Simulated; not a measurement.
# GaS3SrLi2, a composed functional: a self-consistent calculation at fixed positions

Program: an electronic-structure code (development build), plane waves with its own PAW datasets. The cell is a crystal's, with a point defect. It was generated, and needn't be a real material.

## Input

Lengths are in Å, energies in eV and positions fractional. Keys for the starting density, mixing and convergence are left out.

```yaml
crystal:
  lattice:
    - [-3.336903, 3.322869, 3.944117]
    - [3.341767, -3.337253, 3.960363]
    - [3.33668, 3.33703, -3.956257]
  atoms:
    - { symbol: Ga, position: [0.541837, 0.515182, 0.03888] }
    - { symbol: S, position: [0.492447, 0.461752, 0.658094] }
    - { symbol: S, position: [0.521834, 0.147556, 0.994252] }
    - { symbol: S, position: [0.850419, 0.850954, 0.41933] }
    - { symbol: Sr, position: [0.994451, 0.03042, 0.020438] }
    - { symbol: Li, position: [0.742634, 0.250384, 0.494797] }
    - { symbol: Li, position: [0.249859, 0.76374, 0.516199] }
kpoints:
  mp_grid: { grid: [4, 4, 4], shift: [0.0, 0.0, 0.5] }
magnetization:
  spin_polarized: false
scf:
  occupations: { method: fermi_dirac }
  lower_state_search: "off"
hamiltonian:
  pseudopotentials: { kind: paw }
  xc: { exchange: r2scan, correlation: pbe }
basis:
  ecutwfc: 500
```

## Result

- Free energy: -10480.6773 eV per cell, -1497.2396 eV per atom (its zero depends on the PAW datasets)
- Energy extrapolated to zero smearing: -10480.6267 eV per cell
- Valence electrons: 47
- k-points at the start of the run: 32
- Spin: not polarised

Electrons near each atom are the smooth valence density's integral over a sphere (radii in Å: Ga 1.40, S 1.32, Sr 1.40, Li 1.40). The spheres may overlap, only waves up to 11 Å⁻¹ are summed, and the values aren't ionic charges.

| Atom | Electrons |
|---|---|
| Ga 1 | 12.69 |
| S 2 | 5.49 |
| S 3 | 5.50 |
| S 4 | 5.53 |
| Sr 5 | 7.92 |
| Li 6 | 2.60 |
| Li 7 | 2.56 |

Long-wave Fourier components of the smooth valence density, as its integral over the cell times exp(-iG·r), in electrons:

| h k l | d, Å | Re | Im |
|---|---|---|---|
| 0 1 0 | 5.104 | -2.83 | -1.39 |
| 0 1 -1 | 5.102 | -3.80 | -3.46 |
| 1 0 -1 | 5.098 | -10.8 | 4.18 |
| 1 0 0 | 5.084 | -10.4 | 7.31 |
| 1 -1 0 | 4.716 | 18.6 | -4.59 |
| 0 0 1 | 4.716 | 10.9 | -1.57 |
| 1 1 -1 | 3.952 | 8.24 | -5.36 |
| 1 -1 -1 | 3.339 | 10.7 | 0.06 |
| 1 -1 1 | 3.330 | 11.4 | -4.01 |
| 0 2 -1 | 3.034 | 15.7 | -8.96 |
| 1 1 -2 | 3.032 | 16.1 | 8.56 |
| 1 1 0 | 3.026 | 17.2 | 1.92 |
| 2 0 -1 | 3.024 | 17.6 | -7.17 |
| 1 -2 0 | 2.795 | -5.31 | -0.99 |

This state isn't known to be the ground state.
